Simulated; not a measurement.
# Rh6As4Yb, PBE: a self-consistent calculation at fixed positions

Program: an electronic-structure code (development build), plane waves with its own PAW datasets. The cell is strained, with displaced atoms. It was generated, and needn't be a real material.

## Input

Lengths are in Å, energies in eV and positions fractional. Keys for the starting density, mixing and convergence are left out.

```yaml
crystal:
  lattice:
    - [7.172807, -0.007366, -0.093103]
    - [-3.592783, 6.238783, 0.070751]
    - [-0.048503, 0.014557, 3.678735]
  atoms:
    - { symbol: Rh, position: [0.208349, 0.792153, 0.516256] }
    - { symbol: Rh, position: [0.60447, 0.834842, 0.549701] }
    - { symbol: Rh, position: [0.17546, 0.364589, 0.528211] }
    - { symbol: As, position: [0.840126, 0.192339, 0.491213] }
    - { symbol: As, position: [0.388079, 0.203298, 0.517357] }
    - { symbol: As, position: [0.819811, 0.623326, 0.510487] }
    - { symbol: As, position: [0.366926, 0.650848, 0.026762] }
    - { symbol: Yb, position: [0.012338, 0.997439, 0.014527] }
    - { symbol: Rh, position: [0.54991, 0.479347, 0.068223] }
    - { symbol: Rh, position: [0.961412, 0.443414, 0.979663] }
    - { symbol: Rh, position: [0.535665, 0.085647, 0.021802] }
kpoints:
  mp_grid: { grid: [3, 3, 5], shift: [0.5, 0.5, 0.5] }
magnetization:
  spin_polarized: false
scf:
  occupations: { method: fermi_dirac }
  lower_state_search: "off"
hamiltonian:
  pseudopotentials: { kind: paw }
  xc: pbe
basis:
  ecutwfc: 420
```

## Result

- Free energy: -71641.3751 eV per cell, -6512.8523 eV per atom (its zero depends on the PAW datasets)
- Energy extrapolated to zero smearing: -71641.2374 eV per cell
- Valence electrons: 186
- k-points at the start of the run: 23
- Spin: not polarised

Electrons near each atom are the smooth valence density's integral over a sphere (radii in Å: Rh 1.40, As 1.40, Yb 1.40). The spheres may overlap, only waves up to 11 Å⁻¹ are summed, and the values aren't ionic charges.

| Atom | Electrons |
|---|---|
| Rh 1 | 16.44 |
| Rh 2 | 16.68 |
| Rh 3 | 16.98 |
| As 4 | 15.16 |
| As 5 | 14.64 |
| As 6 | 14.44 |
| As 7 | 14.87 |
| Yb 8 | 22.18 |
| Rh 9 | 16.74 |
| Rh 10 | 16.58 |
| Rh 11 | 16.44 |

Long-wave Fourier components of the smooth valence density, as its integral over the cell times exp(-iG·r), in electrons:

| h k l | d, Å | Re | Im |
|---|---|---|---|
| 0 1 0 | 6.235 | -1.69 | -3.51 |
| 1 -1 0 | 6.221 | -1.00 | 8.84 |
| 1 0 0 | 6.211 | -0.49 | -4.05 |
| 0 0 1 | 3.678 | -4.90 | -0.20 |
| 1 -2 0 | 3.599 | 2.06 | -1.93 |
| 1 1 0 | 3.593 | 2.30 | -4.73 |
| 2 -1 0 | 3.586 | 3.54 | 3.24 |
| 1 -1 -1 | 3.203 | 8.78 | 1.77 |
| 1 0 -1 | 3.191 | -2.72 | -2.53 |
| 0 1 1 | 3.179 | -2.46 | 0.22 |
| 0 1 -1 | 3.157 | 1.47 | -3.44 |
| 1 0 1 | 3.139 | 0.06 | 6.50 |
| 1 -1 1 | 3.130 | 1.47 | -6.49 |
| 0 2 0 | 3.118 | 5.34 | -5.31 |

This state isn't known to be the ground state.
